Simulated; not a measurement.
# P4Na2, a composed functional: a self-consistent calculation at fixed positions

Program: an electronic-structure code (development build), plane waves with its own PAW datasets. The cell is a known structure type with other elements put in, at an estimated volume. It was generated, and needn't be a real material.

## Input

Lengths are in Å, energies in eV and positions fractional. Keys for the starting density, mixing and convergence are left out.

```yaml
crystal:
  lattice:
    - [3.323939, 0.0, 0.0]
    - [1.66197, -5.860348, 0.0]
    - [0.0, 0.0, -5.223108]
  atoms:
    - { symbol: P, position: [0.4299, 0.1402, 0.8833] }
    - { symbol: P, position: [0.5701, 0.8598, 0.3833] }
    - { symbol: P, position: [0.298, 0.404, 0.1997] }
    - { symbol: P, position: [0.702, 0.596, 0.6997] }
    - { symbol: Na, position: [0.09314, 0.81372, 0.0] }
    - { symbol: Na, position: [0.90686, 0.18628, 0.5] }
kpoints:
  mp_grid: { grid: [6, 3, 4], shift: [0.5, 0.5, 0.5] }
magnetization:
  spin_polarized: false
scf:
  occupations: { method: fermi_dirac }
  lower_state_search: "off"
hamiltonian:
  pseudopotentials: { kind: paw }
  xc:
    exchange: { pbe: { weight: 1.0, kappa: 0.619, mu: 0.157 } }
    correlation: { pbe: { weight: 1.0, beta: 0.0844 } }
basis:
  ecutwfc: 420
```

## Result

- Free energy: -5915.9082 eV per cell, -985.9847 eV per atom (its zero depends on the PAW datasets)
- Energy extrapolated to zero smearing: -5915.8416 eV per cell
- Valence electrons: 38
- k-points at the start of the run: 18
- Spin: not polarised

Electrons near each atom are the smooth valence density's integral over a sphere (radii in Å: P 1.39, Na 1.40). The spheres may overlap, only waves up to 11 Å⁻¹ are summed, and the values aren't ionic charges.

| Atom | Electrons |
|---|---|
| P 1 | 4.33 |
| P 2 | 4.33 |
| P 3 | 4.24 |
| P 4 | 4.24 |
| Na 5 | 8.78 |
| Na 6 | 8.78 |

Long-wave Fourier components of the smooth valence density, as its integral over the cell times exp(-iG·r), in electrons:

| h k l | d, Å | Re | Im |
|---|---|---|---|
| 0 1 0 | 5.860 | 4.89 | 0.00 |
| 0 1 1 | 3.899 | -0.10 | 9.49 |
| 0 1 -1 | 3.899 | 0.10 | 9.49 |
| 1 0 0 | 3.198 | 6.66 | 0.00 |
| 1 1 0 | 3.198 | 6.66 | 0.00 |
| 0 2 0 | 2.930 | -8.66 | 0.00 |
| 1 0 1 | 2.727 | -1.68 | -8.67 |
| 1 0 -1 | 2.727 | 1.68 | -8.67 |
| 1 1 1 | 2.727 | 1.67 | 8.66 |
| 1 1 -1 | 2.727 | -1.67 | 8.66 |
| 0 0 2 | 2.612 | 10.9 | 0.97 |
| 0 2 1 | 2.555 | 3.36 | 7.88 |
| 0 2 -1 | 2.555 | -3.36 | 7.88 |
| 1 2 0 | 2.532 | -1.12 | 0.00 |

This state isn't known to be the ground state.
